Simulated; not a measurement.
# K4Cu4O3, r2SCAN: a self-consistent calculation at fixed positions

Program: an electronic-structure code (development build), plane waves with its own PAW datasets. The cell is a crystal's, with a point defect. It was generated, and needn't be a real material.

## Input

Lengths are in Å, energies in eV and positions fractional. Keys for the starting density, mixing and convergence are left out.

```yaml
crystal:
  lattice:
    - [0.050281, -0.028936, 5.399988]
    - [4.636542, -4.61203, 2.768071]
    - [4.662875, 4.688644, -2.681651]
  atoms:
    - { symbol: K, position: [0.75395, 0.187983, 0.186475] }
    - { symbol: K, position: [0.061393, 0.183807, 0.815751] }
    - { symbol: K, position: [0.736059, 0.815764, 0.816742] }
    - { symbol: K, position: [0.438615, 0.810694, 0.189489] }
    - { symbol: Cu, position: [0.114653, 0.498848, 0.220523] }
    - { symbol: Cu, position: [0.384635, 0.221765, 0.489038] }
    - { symbol: Cu, position: [0.392989, 0.48807, 0.780626] }
    - { symbol: Cu, position: [0.102376, 0.774977, 0.50028] }
    - { symbol: O, position: [0.219559, 0.787461, 0.777136] }
    - { symbol: O, position: [0.984367, 0.783461, 0.214033] }
    - { symbol: O, position: [0.551341, 0.223712, 0.778088] }
kpoints:
  mp_grid: { grid: [4, 3, 3], shift: [0.0, 0.0, 0.0] }
magnetization:
  spin_polarized: false
scf:
  occupations: { method: fermi_dirac, width: 0.0201 }
  lower_state_search: "off"
hamiltonian:
  pseudopotentials: { kind: paw }
  xc: r2scan
total_charge: 2
basis:
  ecutwfc: 500
```

## Result

- Free energy: -34411.6865 eV per cell, -3128.3351 eV per atom (its zero depends on the PAW datasets)
- Energy extrapolated to zero smearing: -34411.6751 eV per cell
- Valence electrons: 128
- k-points at the start of the run: 19
- Spin: not polarised

Electrons near each atom are the smooth valence density's integral over a sphere (radii in Å: K 1.40, Cu 1.40, O 0.95). The spheres may overlap, only waves up to 11 Å⁻¹ are summed, and the values aren't ionic charges.

| Atom | Electrons |
|---|---|
| K 1 | 7.79 |
| K 2 | 7.81 |
| K 3 | 7.81 |
| K 4 | 7.81 |
| Cu 5 | 18.49 |
| Cu 6 | 18.36 |
| Cu 7 | 19.06 |
| Cu 8 | 18.83 |
| O 9 | 5.60 |
| O 10 | 5.61 |
| O 11 | 5.67 |

Long-wave Fourier components of the smooth valence density, as its integral over the cell times exp(-iG·r), in electrons:

| h k l | d, Å | Re | Im |
|---|---|---|---|
| 0 0 1 | 6.620 | -13.5 | 4.44 |
| 0 1 0 | 6.511 | -14.1 | 4.29 |
| 1 1 0 | 4.707 | 5.52 | 46.2 |
| 1 1 -1 | 4.688 | 1.58 | -38.7 |
| 0 1 1 | 4.649 | -1.73 | 2.17 |
| 1 0 0 | 4.643 | 1.25 | -37.3 |
| 0 1 -1 | 4.635 | -12.3 | -0.45 |
| 1 0 -1 | 4.631 | -3.28 | 42.9 |
| 1 1 1 | 3.326 | 2.80 | 1.48 |
| 1 2 0 | 3.314 | 1.60 | -1.51 |
| 0 0 2 | 3.310 | -26.5 | 3.99 |
| 1 1 -2 | 3.306 | -5.71 | -2.98 |
| 1 2 -1 | 3.305 | 2.25 | -5.68 |
| 1 0 1 | 3.301 | 1.81 | -3.49 |

This state isn't known to be the ground state.
